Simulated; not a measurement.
# In3Tb3Pd3, r2SCAN: a self-consistent calculation at fixed positions

Program: an electronic-structure code (development build), plane waves with its own PAW datasets. The cell is a known structure type with other elements put in, then strained and with its atoms displaced. It was generated, and needn't be a real material.

## Input

Lengths are in Å, energies in eV and positions fractional. Keys for the starting density, mixing and convergence are left out.

```yaml
crystal:
  lattice:
    - [3.859706, 6.391186, -0.010622]
    - [-3.886836, 6.40685, 0.022738]
    - [-0.019559, 0.004101, 4.378867]
  atoms:
    - { symbol: In, position: [0.228164, 0.751524, 0.495266] }
    - { symbol: In, position: [0.76932, 0.999726, 0.510506] }
    - { symbol: In, position: [0.016679, 0.23208, 0.485221] }
    - { symbol: Tb, position: [0.565866, 0.42474, 0.010874] }
    - { symbol: Tb, position: [0.428621, 0.997068, 0.011343] }
    - { symbol: Tb, position: [0.002145, 0.579166, 0.987636] }
    - { symbol: Pd, position: [0.346189, 0.321594, 0.516131] }
    - { symbol: Pd, position: [0.66869, 0.665538, 0.485336] }
    - { symbol: Pd, position: [0.013469, 0.997492, 0.979577] }
kpoints:
  mp_grid: { grid: [3, 3, 4], shift: [0.5, 0.0, 0.5] }
magnetization:
  spin_polarized: false
scf:
  occupations: { method: methfessel_paxton, width: 0.0686 }
hamiltonian:
  pseudopotentials: { kind: paw }
  xc: r2scan
basis:
  ecutwfc: 500
```

## Result

- Free energy: -67653.5354 eV per cell, -7517.0595 eV per atom (its zero depends on the PAW datasets)
- Energy extrapolated to zero smearing: -67653.5396 eV per cell
- Valence electrons: 150
- k-points at the start of the run: 18
- Spin: not polarised

Electrons near each atom are the smooth valence density's integral over a sphere (radii in Å: In 1.40, Tb 1.40, Pd 1.40). The spheres may overlap, only waves up to 11 Å⁻¹ are summed, and the values aren't ionic charges.

| Atom | Electrons |
|---|---|
| In 1 | 11.53 |
| In 2 | 11.52 |
| In 3 | 11.51 |
| Tb 4 | 16.69 |
| Tb 5 | 16.70 |
| Tb 6 | 16.69 |
| Pd 7 | 17.31 |
| Pd 8 | 17.27 |
| Pd 9 | 17.35 |

Long-wave Fourier components of the smooth valence density, as its integral over the cell times exp(-iG·r), in electrons:

| h k l | d, Å | Re | Im |
|---|---|---|---|
| 0 1 0 | 6.639 | 0.94 | 0.40 |
| 1 0 0 | 6.615 | -0.33 | -2.51 |
| 1 1 0 | 6.399 | -0.04 | 1.98 |
| 0 0 1 | 4.379 | -0.66 | 0.54 |
| 1 -1 0 | 3.873 | 19.3 | -9.66 |
| 1 2 0 | 3.743 | 15.4 | -7.36 |
| 2 1 0 | 3.730 | 17.1 | 2.97 |
| 0 1 1 | 3.670 | 6.73 | 2.33 |
| 1 0 -1 | 3.662 | 4.22 | -4.97 |
| 0 1 -1 | 3.641 | 5.06 | -0.10 |
| 1 0 1 | 3.640 | 7.01 | 1.96 |
| 1 1 1 | 3.617 | 2.28 | -0.26 |
| 1 1 -1 | 3.611 | 11.0 | -1.29 |
| 0 2 0 | 3.320 | 17.0 | -2.28 |

This state isn't known to be the ground state.
